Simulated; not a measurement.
# CeZn5, r2SCAN: a self-consistent calculation at fixed positions

Program: an electronic-structure code (development build), plane waves with its own PAW datasets. The cell matches entry 1524410 of the Crystallography Open Database, at 0.961 times its volume per atom.

## Input

Lengths are in Å, energies in eV and positions fractional. Keys for the starting density, mixing and convergence are left out.

```yaml
crystal:
  lattice:
    - [5.35858185, 0.0, 0.0]
    - [-2.67929093, 4.64067004, 0.0]
    - [0.0, 0.0, 4.22370724]
  atoms:
    - { symbol: Ce, position: [0.0, 0.0, 0.0] }
    - { symbol: Zn, position: [0.3333, 0.6667, 0.0] }
    - { symbol: Zn, position: [0.6666, 0.3333, 0.0] }
    - { symbol: Zn, position: [0.5, 0.0, 0.5] }
    - { symbol: Zn, position: [0.5, 0.5, 0.5] }
    - { symbol: Zn, position: [0.0, 0.5, 0.5] }
kpoints:
  mp_grid: { grid: [4, 4, 4], shift: [0.0, 0.0, 0.5] }
magnetization:
  spin_polarized: false
scf:
  occupations: { method: fermi_dirac }
  lower_state_search: standard
hamiltonian:
  pseudopotentials: { kind: paw }
  xc: r2scan
basis:
  ecutwfc: 500
```

## Result

- Free energy: -23219.7949 eV per cell, -3869.9658 eV per atom (its zero depends on the PAW datasets)
- Energy extrapolated to zero smearing: -23219.6837 eV per cell
- Valence electrons: 72
- k-points at the start of the run: 14
- Spin: not polarised

Electrons near each atom are the smooth valence density's integral over a sphere (radii in Å: Ce 1.40, Zn 1.40). The spheres may overlap, only waves up to 11 Å⁻¹ are summed, and the values aren't ionic charges.

| Atom | Electrons |
|---|---|
| Ce 1 | 9.20 |
| Zn 2 | 11.46 |
| Zn 3 | 11.46 |
| Zn 4 | 11.44 |
| Zn 5 | 11.44 |
| Zn 6 | 11.44 |

Long-wave Fourier components of the smooth valence density, as its integral over the cell times exp(-iG·r), in electrons:

| h k l | d, Å | Re | Im |
|---|---|---|---|
| 0 1 0 | 4.641 | -12.6 | 0.00 |
| 1 0 0 | 4.641 | -12.6 | 0.00 |
| 1 -1 0 | 4.641 | -12.6 | 0.00 |
| 0 0 1 | 4.224 | -2.88 | 0.00 |
| 0 1 1 | 3.124 | 4.78 | 0.00 |
| 0 1 -1 | 3.124 | 4.78 | 0.00 |
| 1 0 1 | 3.124 | 4.77 | 0.00 |
| 1 0 -1 | 3.124 | 4.77 | 0.00 |
| 1 -1 1 | 3.124 | 4.77 | 0.00 |
| 1 -1 -1 | 3.124 | 4.77 | 0.00 |
| 1 1 0 | 2.679 | 11.4 | 0.00 |
| 1 -2 0 | 2.679 | 11.4 | 0.00 |
| 2 -1 0 | 2.679 | 11.4 | 0.01 |
| 0 2 0 | 2.320 | 16.8 | 0.00 |

This state isn't known to be the ground state.
